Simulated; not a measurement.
# Ge8Li8, PBE: a self-consistent calculation at fixed positions

Program: an electronic-structure code (development build), plane waves with its own PAW datasets. The cell is strained, with displaced atoms. It was generated, and needn't be a real material.

## Input

Lengths are in Å, energies in eV and positions fractional. Keys for the starting density, mixing and convergence are left out.

```yaml
crystal:
  lattice:
    - [0.10343, 0.056984, 5.550134]
    - [5.212597, -4.982244, 2.81427]
    - [4.783221, 4.656298, -2.639669]
  atoms:
    - { symbol: Ge, position: [0.570713, 0.163189, 0.052684] }
    - { symbol: Ge, position: [0.228701, 0.436566, 0.185643] }
    - { symbol: Ge, position: [0.141836, 0.326797, 0.418672] }
    - { symbol: Ge, position: [0.014873, 0.042424, 0.346552] }
    - { symbol: Ge, position: [0.447106, 0.8344, 0.937646] }
    - { symbol: Ge, position: [0.798235, 0.571313, 0.801281] }
    - { symbol: Ge, position: [0.862403, 0.649273, 0.507259] }
    - { symbol: Ge, position: [0.988774, 0.972227, 0.711485] }
    - { symbol: Li, position: [0.978125, 0.251495, 0.999657] }
    - { symbol: Li, position: [0.663545, 0.529826, 0.211677] }
    - { symbol: Li, position: [0.749952, 0.276531, 0.555275] }
    - { symbol: Li, position: [0.479018, 0.944006, 0.301788] }
    - { symbol: Li, position: [0.042173, 0.81647, 0.022718] }
    - { symbol: Li, position: [0.351075, 0.472751, 0.797835] }
    - { symbol: Li, position: [0.283768, 0.730244, 0.444609] }
    - { symbol: Li, position: [0.508017, 0.050471, 0.68223] }
kpoints:
  mp_grid: { grid: [4, 3, 3], shift: [0.5, 0.5, 0.5] }
magnetization:
  spin_polarized: false
scf:
  occupations: { method: gaussian, width: 0.1328 }
  lower_state_search: "off"
hamiltonian:
  pseudopotentials: { kind: paw }
  xc: pbe
basis:
  ecutwfc: 420
```

## Result

- Free energy: -35999.7082 eV per cell, -2249.9818 eV per atom (its zero depends on the PAW datasets)
- Energy extrapolated to zero smearing: -35999.6901 eV per cell
- Valence electrons: 136
- k-points at the start of the run: 18
- Spin: not polarised

Electrons near each atom are the smooth valence density's integral over a sphere (radii in Å: Ge 1.40, Li 1.40). The spheres may overlap, only waves up to 11 Å⁻¹ are summed, and the values aren't ionic charges.

| Atom | Electrons |
|---|---|
| Ge 1 | 12.89 |
| Ge 2 | 13.11 |
| Ge 3 | 13.24 |
| Ge 4 | 13.04 |
| Ge 5 | 12.98 |
| Ge 6 | 12.94 |
| Ge 7 | 13.02 |
| Ge 8 | 12.97 |
| Li 9 | 2.85 |
| Li 10 | 2.91 |
| Li 11 | 2.81 |
| Li 12 | 2.84 |
| Li 13 | 2.79 |
| Li 14 | 2.63 |
| Li 15 | 2.78 |
| Li 16 | 2.83 |

Long-wave Fourier components of the smooth valence density, as its integral over the cell times exp(-iG·r), in electrons:

| h k l | d, Å | Re | Im |
|---|---|---|---|
| 0 1 0 | 7.189 | 1.32 | -1.58 |
| 0 0 1 | 6.725 | -1.54 | -3.18 |
| 0 1 1 | 4.987 | -17.6 | 4.75 |
| 1 1 0 | 4.926 | -14.5 | -2.54 |
| 1 0 0 | 4.859 | 18.8 | 0.04 |
| 0 1 -1 | 4.839 | 27.1 | -3.99 |
| 1 0 -1 | 4.773 | -13.0 | -0.09 |
| 1 1 -1 | 4.767 | -8.71 | 0.14 |
| 0 2 0 | 3.595 | 13.5 | -2.21 |
| 1 2 0 | 3.563 | 54.2 | -2.30 |
| 1 -1 0 | 3.488 | 9.82 | 1.11 |
| 1 -1 -1 | 3.482 | -43.4 | 3.99 |
| 1 1 1 | 3.478 | 15.0 | 8.11 |
| 1 2 -1 | 3.475 | 10.6 | -0.27 |

This state isn't known to be the ground state.
